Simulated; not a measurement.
# Ge6ZrRh6, PBE: a self-consistent calculation at fixed positions

Program: an electronic-structure code (development build), plane waves with its own PAW datasets. The cell is a known structure type with other elements put in, at an estimated volume. It was generated, and needn't be a real material.

## Input

Lengths are in Å, energies in eV and positions fractional. Keys for the starting density, mixing and convergence are left out.

```yaml
crystal:
  lattice:
    - [2.609982, 4.520616, 0.0]
    - [-2.609982, 4.520616, 0.0]
    - [0.0, 0.0, 8.053245]
  atoms:
    - { symbol: Ge, position: [0.3333, 0.3334, 0.0] }
    - { symbol: Ge, position: [0.6666, 0.6667, 0.0] }
    - { symbol: Ge, position: [0.0, 0.0, 0.3418] }
    - { symbol: Ge, position: [0.0, 0.0, 0.6582] }
    - { symbol: Zr, position: [0.0, 0.0, 0.0] }
    - { symbol: Rh, position: [0.5, 0.5, 0.2491] }
    - { symbol: Rh, position: [0.5, 0.0, 0.2491] }
    - { symbol: Rh, position: [0.0, 0.5, 0.2491] }
    - { symbol: Rh, position: [0.0, 0.5, 0.7509] }
    - { symbol: Rh, position: [0.5, 0.0, 0.7509] }
    - { symbol: Rh, position: [0.5, 0.5, 0.7509] }
    - { symbol: Ge, position: [0.3333, 0.3334, 0.5] }
    - { symbol: Ge, position: [0.6666, 0.6667, 0.5] }
kpoints:
  mp_grid: { grid: [4, 4, 3], shift: [0.0, 0.0, 0.5] }
magnetization:
  spin_polarized: false
scf:
  occupations: { method: cold, width: 0.0119 }
  lower_state_search: "off"
hamiltonian:
  pseudopotentials: { kind: paw }
  xc: pbe
basis:
  ecutwfc: 420
```

## Result

- Free energy: -68376.7220 eV per cell, -5259.7478 eV per atom (its zero depends on the PAW datasets)
- Energy extrapolated to zero smearing: -68376.7219 eV per cell
- Valence electrons: 198
- k-points at the start of the run: 14
- Spin: not polarised

Electrons near each atom are the smooth valence density's integral over a sphere (radii in Å: Ge 1.40, Zr 1.40, Rh 1.40). The spheres may overlap, only waves up to 11 Å⁻¹ are summed, and the values aren't ionic charges.

| Atom | Electrons |
|---|---|
| Ge 1 | 13.45 |
| Ge 2 | 13.45 |
| Ge 3 | 13.08 |
| Ge 4 | 13.08 |
| Zr 5 | 9.96 |
| Rh 6 | 16.69 |
| Rh 7 | 16.69 |
| Rh 8 | 16.69 |
| Rh 9 | 16.69 |
| Rh 10 | 16.69 |
| Rh 11 | 16.69 |
| Ge 12 | 13.28 |
| Ge 13 | 13.28 |

Long-wave Fourier components of the smooth valence density, as its integral over the cell times exp(-iG·r), in electrons:

| h k l | d, Å | Re | Im |
|---|---|---|---|
| 0 0 1 | 8.053 | -3.08 | 0.00 |
| 0 1 0 | 4.521 | -18.9 | 0.01 |
| 1 0 0 | 4.521 | -18.9 | -0.01 |
| 1 1 0 | 4.521 | -18.9 | 0.00 |
| 0 0 2 | 4.027 | -34.9 | 0.00 |
| 0 1 1 | 3.942 | -4.51 | 0.00 |
| 0 1 -1 | 3.942 | -4.51 | 0.00 |
| 1 0 1 | 3.942 | -4.51 | 0.00 |
| 1 0 -1 | 3.942 | -4.51 | 0.00 |
| 1 1 1 | 3.942 | -4.51 | 0.00 |
| 1 1 -1 | 3.942 | -4.51 | 0.00 |
| 0 1 2 | 3.007 | 0.15 | 0.01 |
| 0 1 -2 | 3.007 | 0.15 | 0.01 |
| 1 0 2 | 3.007 | 0.15 | -0.01 |

This state isn't known to be the ground state.
